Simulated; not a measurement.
# HoIn, r2SCAN: a self-consistent calculation at fixed positions

Program: an electronic-structure code (development build), plane waves with its own PAW datasets. The cell is a known structure type with other elements put in, at an estimated volume. It was generated, and needn't be a real material.

## Input

Lengths are in Å, energies in eV and positions fractional. Keys for the starting density, mixing and convergence are left out.

```yaml
crystal:
  lattice:
    - [3.787509, 0.0, 0.0]
    - [0.0, 3.787509, 0.0]
    - [0.0, 0.0, 3.787509]
  atoms:
    - { symbol: Ho, position: [0.5, 0.5, 0.5] }
    - { symbol: In, position: [0.0, 0.0, 0.0] }
kpoints:
  mp_grid: { grid: [5, 5, 5], shift: [0.5, 0.5, 0.5] }
magnetization:
  spin_polarized: false
scf:
  occupations: { method: fermi_dirac, width: 0.1059 }
  lower_state_search: "off"
hamiltonian:
  pseudopotentials: { kind: paw }
  xc: r2scan
basis:
  ecutwfc: 500
```

## Result

- Free energy: -16940.9912 eV per cell, -8470.4956 eV per atom (its zero depends on the PAW datasets)
- Energy extrapolated to zero smearing: -16940.7750 eV per cell
- Valence electrons: 34
- k-points at the start of the run: 10
- Spin: not polarised

Electrons near each atom are the smooth valence density's integral over a sphere (radii in Å: Ho 1.40, In 1.40). The spheres may overlap, only waves up to 11 Å⁻¹ are summed, and the values aren't ionic charges.

| Atom | Electrons |
|---|---|
| Ho 1 | 18.89 |
| In 2 | 11.53 |

Long-wave Fourier components of the smooth valence density, as its integral over the cell times exp(-iG·r), in electrons:

| h k l | d, Å | Re | Im |
|---|---|---|---|
| 0 0 1 | 3.788 | -6.44 | 0.00 |
| 0 1 0 | 3.788 | -6.44 | 0.00 |
| 1 0 0 | 3.788 | -6.44 | 0.00 |
| 0 1 1 | 2.678 | 19.3 | 0.00 |
| 0 1 -1 | 2.678 | 19.3 | 0.00 |
| 1 0 1 | 2.678 | 19.3 | 0.00 |
| 1 0 -1 | 2.678 | 19.3 | 0.00 |
| 1 1 0 | 2.678 | 19.3 | 0.00 |
| 1 -1 0 | 2.678 | 19.3 | 0.00 |
| 1 1 1 | 2.187 | -5.24 | 0.00 |
| 1 1 -1 | 2.187 | -5.24 | 0.00 |
| 1 -1 1 | 2.187 | -5.24 | 0.00 |
| 1 -1 -1 | 2.187 | -5.24 | 0.00 |
| 0 0 2 | 1.894 | 13.2 | 0.00 |

A later search on this cell and these settings reached a state 62 meV per atom lower, so the state above isn't the ground state.
